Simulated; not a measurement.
# Cu2Bi2Ni2, PBE0: a self-consistent calculation at fixed positions

Program: an electronic-structure code (development build), plane waves with its own PAW datasets. The cell is a known structure type with other elements put in, at an estimated volume. It was generated, and needn't be a real material.

## Input

Lengths are in Å, energies in eV and positions fractional. Keys for the starting density, mixing and convergence are left out.

```yaml
crystal:
  lattice:
    - [2.03791454, 3.32221693, 0.0]
    - [2.03791454, -3.32221693, 0.0]
    - [0.0, 0.0, -8.0000315]
  atoms:
    - { symbol: Cu, position: [0.4328, 0.5672, 0.7514], spin: 1.0 }
    - { symbol: Cu, position: [0.5672, 0.4328, 0.2514], spin: 1.0 }
    - { symbol: Bi, position: [0.995, 0.005, 0.5] }
    - { symbol: Bi, position: [0.005, 0.995, 0.0] }
    - { symbol: Ni, position: [0.7859, 0.2141, 0.7516], spin: 2.0 }
    - { symbol: Ni, position: [0.2141, 0.7859, 0.2516], spin: 2.0 }
kpoints:
  mp_grid: { grid: [3, 3, 1], shift: [0, 0, 0] }
magnetization:
  spin_polarized: true
scf:
  occupations: { method: fermi_dirac, width: 0.0101 }
hamiltonian:
  pseudopotentials: { kind: paw }
  xc: pbe0
basis:
  ecutwfc: 420
```

## Result

The hybrid ran on the mesh above. Its free energy and density were then corrected to a 5×5×3 mesh, by adding the change that a PBE run showed between the two meshes.

- Free energy: -49715.6342 eV per cell, -8285.9390 eV per atom (its zero depends on the PAW datasets)
- Valence electrons: 104
- k-points at the start of the run: 4
- Spin: collinear, with every site's spin moment under 0.01 μB

Electrons near each atom are the smooth valence density's integral over a sphere (radii in Å: Cu 1.40, Bi 1.40, Ni 1.38). The spheres may overlap, only waves up to 11 Å⁻¹ are summed, and the values aren't ionic charges.

| Atom | Electrons |
|---|---|
| Cu 1 | 18.77 |
| Cu 2 | 18.77 |
| Bi 3 | 12.81 |
| Bi 4 | 12.81 |
| Ni 5 | 18.00 |
| Ni 6 | 18.00 |

Long-wave Fourier components of the smooth valence density, as its integral over the cell times exp(-iG·r), in electrons:

| h k l | d, Å | Re | Im |
|---|---|---|---|
| 0 0 2 | 4.000 | -42.9 | 1.19 |
| 0 1 0 | 3.474 | -3.64 | 0.00 |
| 1 0 0 | 3.474 | -3.64 | 0.00 |
| 1 -1 0 | 3.322 | 11.8 | 0.00 |
| 0 1 1 | 3.187 | 15.2 | 0.36 |
| 0 1 -1 | 3.187 | -15.2 | 0.36 |
| 1 0 1 | 3.187 | -15.2 | -0.36 |
| 1 0 -1 | 3.187 | 15.2 | -0.36 |
| 1 -1 1 | 3.068 | -34.3 | -0.69 |
| 1 -1 -1 | 3.068 | 34.3 | -0.69 |
| 0 1 2 | 2.623 | 32.5 | -0.32 |
| 0 1 -2 | 2.623 | 32.5 | 0.32 |
| 1 0 2 | 2.623 | 32.5 | -0.32 |
| 1 0 -2 | 2.623 | 32.5 | 0.32 |

This state isn't known to be the ground state.
